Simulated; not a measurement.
# RuHg2, a composed functional: a self-consistent calculation at fixed positions

Program: an electronic-structure code (development build), plane waves with its own PAW datasets. The cell is a known structure type with other elements put in, then strained and with its atoms displaced. It was generated, and needn't be a real material.

## Input

Lengths are in Å, energies in eV and positions fractional. Keys for the starting density, mixing and convergence are left out.

```yaml
crystal:
  lattice:
    - [4.381328, -0.063452, -0.107282]
    - [-0.063452, 4.762957, -0.109505]
    - [-0.070672, -0.072137, 3.092092]
  atoms:
    - { symbol: Ru, position: [0.020067, 0.00632, 0.990035] }
    - { symbol: Hg, position: [0.012667, 0.498426, 0.50697] }
    - { symbol: Hg, position: [0.480359, 0.993331, 0.510013] }
kpoints:
  mp_grid: { grid: [3, 3, 4], shift: [0, 0, 0] }
magnetization:
  spin_polarized: false
scf:
  occupations: { method: fermi_dirac }
hamiltonian:
  pseudopotentials: { kind: paw }
  xc:
    exchange: pbe
    correlation: pbe
    exx: { coeff: 0.346, omega: 0.303 }
basis:
  ecutwfc: 420
```

## Result

The hybrid ran on the mesh above. Its free energy and density were then corrected to a 4×4×6 mesh, by adding the change that a PBE run showed between the two meshes.

- Free energy: -33515.6650 eV per cell, -11171.8883 eV per atom (its zero depends on the PAW datasets)
- Valence electrons: 56
- k-points at the start of the run: 19
- Spin: not polarised

Electrons near each atom are the smooth valence density's integral over a sphere (radii in Å: Ru 1.40, Hg 1.40). The spheres may overlap, only waves up to 11 Å⁻¹ are summed, and the values aren't ionic charges.

| Atom | Electrons |
|---|---|
| Ru 1 | 15.14 |
| Hg 2 | 18.63 |
| Hg 3 | 18.80 |

Long-wave Fourier components of the smooth valence density, as its integral over the cell times exp(-iG·r), in electrons:

| h k l | d, Å | Re | Im |
|---|---|---|---|
| 0 1 0 | 4.758 | 13.0 | 0.00 |
| 1 0 0 | 4.376 | 12.5 | -4.77 |
| 1 -1 0 | 3.269 | -16.3 | -0.80 |
| 1 1 0 | 3.175 | -16.0 | -2.93 |
| 0 0 1 | 3.087 | -15.6 | 2.00 |
| 0 1 -1 | 2.647 | 8.52 | -1.45 |
| 1 0 -1 | 2.582 | 7.87 | 0.83 |
| 0 1 1 | 2.535 | 8.08 | 0.06 |
| 1 0 1 | 2.467 | 7.78 | 1.40 |
| 0 2 0 | 2.379 | 27.2 | 0.44 |
| 1 1 -1 | 2.291 | 25.6 | 0.27 |
| 1 -1 -1 | 2.248 | 25.2 | -0.14 |
| 1 -1 1 | 2.240 | 25.1 | -1.22 |
| 2 0 0 | 2.188 | 23.7 | -0.87 |

This state isn't known to be the ground state.
